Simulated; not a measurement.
# Cr2O4, PBE: a self-consistent calculation at fixed positions

Program: an electronic-structure code (development build), plane waves with its own PAW datasets. The cell is a known structure type with other elements put in, at an estimated volume. It was generated, and needn't be a real material.

## Input

Lengths are in Å, energies in eV and positions fractional. Keys for the starting density, mixing and convergence are left out.

```yaml
crystal:
  lattice:
    - [4.41847273, 0.0, 0.0]
    - [0.0, 4.41847273, 0.0]
    - [0.0, 0.0, 2.90449046]
  atoms:
    - { symbol: Cr, position: [0.0, 0.0, 0.0], spin: 2.0 }
    - { symbol: Cr, position: [0.5, 0.5, 0.5], spin: 2.0 }
    - { symbol: O, position: [0.304, 0.304, 0.0] }
    - { symbol: O, position: [0.696, 0.696, 0.0] }
    - { symbol: O, position: [0.804, 0.196, 0.5] }
    - { symbol: O, position: [0.196, 0.804, 0.5] }
kpoints:
  mp_grid: { grid: [4, 4, 6], shift: [0.5, 0.5, 0.5] }
magnetization:
  spin_polarized: true
scf:
  occupations: { method: gaussian, width: 0.0129 }
hamiltonian:
  pseudopotentials: { kind: paw }
  xc: pbe
basis:
  ecutwfc: 420
```

## Result

- Free energy: -9026.7799 eV per cell, -1504.4633 eV per atom (its zero depends on the PAW datasets)
- Energy extrapolated to zero smearing: -9026.7799 eV per cell
- Valence electrons: 52
- k-points at the start of the run: 9
- Spin: collinear
- Total spin moment of the cell: about 4.0 μB

Electrons near each atom are the smooth valence density's integral over a sphere (radii in Å: Cr 1.40, O 0.95). The spheres may overlap, only waves up to 11 Å⁻¹ are summed, and the values aren't ionic charges. The spin moments are the program's own, from other spheres that don't overlap.

| Atom | Electrons | Spin moment, μB |
|---|---|---|
| Cr 1 | 14.75 | 1.73 |
| Cr 2 | 14.75 | 1.73 |
| O 3 | 5.74 | -0.06 |
| O 4 | 5.74 | -0.06 |
| O 5 | 5.74 | -0.06 |
| O 6 | 5.74 | -0.06 |

Long-wave Fourier components of the smooth valence density, as its integral over the cell times exp(-iG·r), in electrons:

| h k l | d, Å | Re | Im |
|---|---|---|---|
| 1 1 0 | 3.124 | 20.9 | 0.00 |
| 1 -1 0 | 3.124 | 20.9 | 0.00 |
| 0 1 1 | 2.427 | 10.7 | 0.00 |
| 0 1 -1 | 2.427 | 10.7 | 0.00 |
| 1 0 1 | 2.427 | 10.7 | 0.00 |
| 1 0 -1 | 2.427 | 10.7 | 0.00 |
| 0 2 0 | 2.209 | 3.96 | 0.00 |
| 2 0 0 | 2.209 | 3.96 | 0.00 |
| 1 1 1 | 2.127 | -11.6 | 0.00 |
| 1 1 -1 | 2.127 | -11.6 | 0.00 |
| 1 -1 1 | 2.127 | 11.6 | 0.00 |
| 1 -1 -1 | 2.127 | 11.6 | 0.00 |
| 1 2 0 | 1.976 | 7.09 | 0.00 |
| 1 -2 0 | 1.976 | -7.09 | 0.00 |

This state isn't known to be the ground state.
